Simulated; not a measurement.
# Zr3Ga, a composed functional: a self-consistent calculation at fixed positions

Program: an electronic-structure code (development build), plane waves with its own PAW datasets. The cell is a known structure type with other elements put in, at an estimated volume. It was generated, and needn't be a real material.

## Input

Lengths are in Å, energies in eV and positions fractional. Keys for the starting density, mixing and convergence are left out.

```yaml
crystal:
  lattice:
    - [4.349063, 0.0, 0.0]
    - [0.0, 4.349063, 0.0]
    - [0.0, 0.0, 4.349063]
  atoms:
    - { symbol: Zr, position: [0.0, 0.5, 0.5] }
    - { symbol: Zr, position: [0.5, 0.0, 0.5] }
    - { symbol: Zr, position: [0.5, 0.5, 0.0] }
    - { symbol: Ga, position: [0.0, 0.0, 0.0] }
kpoints:
  mp_grid: { grid: [3, 3, 3], shift: [0, 0, 0] }
magnetization:
  spin_polarized: false
scf:
  occupations: { method: fermi_dirac }
hamiltonian:
  pseudopotentials: { kind: paw }
  xc: { exchange: pbe, correlation: pbe, exx: { coeff: 0.379 } }
basis:
  ecutwfc: 420
```

## Result

The hybrid ran on the mesh above. Its free energy and density were then corrected to a 4×4×4 mesh, by adding the change that a PBE run showed between the two meshes.

- Free energy: -16345.1821 eV per cell, -4086.2955 eV per atom (its zero depends on the PAW datasets)
- Valence electrons: 49
- k-points at the start of the run: 4
- Spin: not polarised

Electrons near each atom are the smooth valence density's integral over a sphere (radii in Å: Zr 1.40, Ga 1.40). The spheres may overlap, only waves up to 11 Å⁻¹ are summed, and the values aren't ionic charges.

| Atom | Electrons |
|---|---|
| Zr 1 | 10.07 |
| Zr 2 | 10.07 |
| Zr 3 | 10.07 |
| Ga 4 | 12.11 |

Long-wave Fourier components of the smooth valence density, as its integral over the cell times exp(-iG·r), in electrons:

| h k l | d, Å | Re | Im |
|---|---|---|---|
| 0 0 1 | 4.349 | 2.40 | 0.00 |
| 0 1 0 | 4.349 | 2.40 | 0.00 |
| 1 0 0 | 4.349 | 2.40 | 0.00 |
| 0 1 1 | 3.075 | 3.29 | 0.00 |
| 0 1 -1 | 3.075 | 3.29 | 0.00 |
| 1 0 1 | 3.075 | 3.29 | 0.00 |
| 1 0 -1 | 3.075 | 3.29 | 0.00 |
| 1 1 0 | 3.075 | 3.29 | 0.00 |
| 1 -1 0 | 3.075 | 3.29 | 0.00 |
| 1 1 1 | 2.511 | 22.0 | 0.00 |
| 1 1 -1 | 2.511 | 22.0 | 0.00 |
| 1 -1 1 | 2.511 | 22.0 | 0.00 |
| 1 -1 -1 | 2.511 | 22.0 | 0.00 |
| 0 0 2 | 2.175 | 18.3 | 0.00 |

This state isn't known to be the ground state.
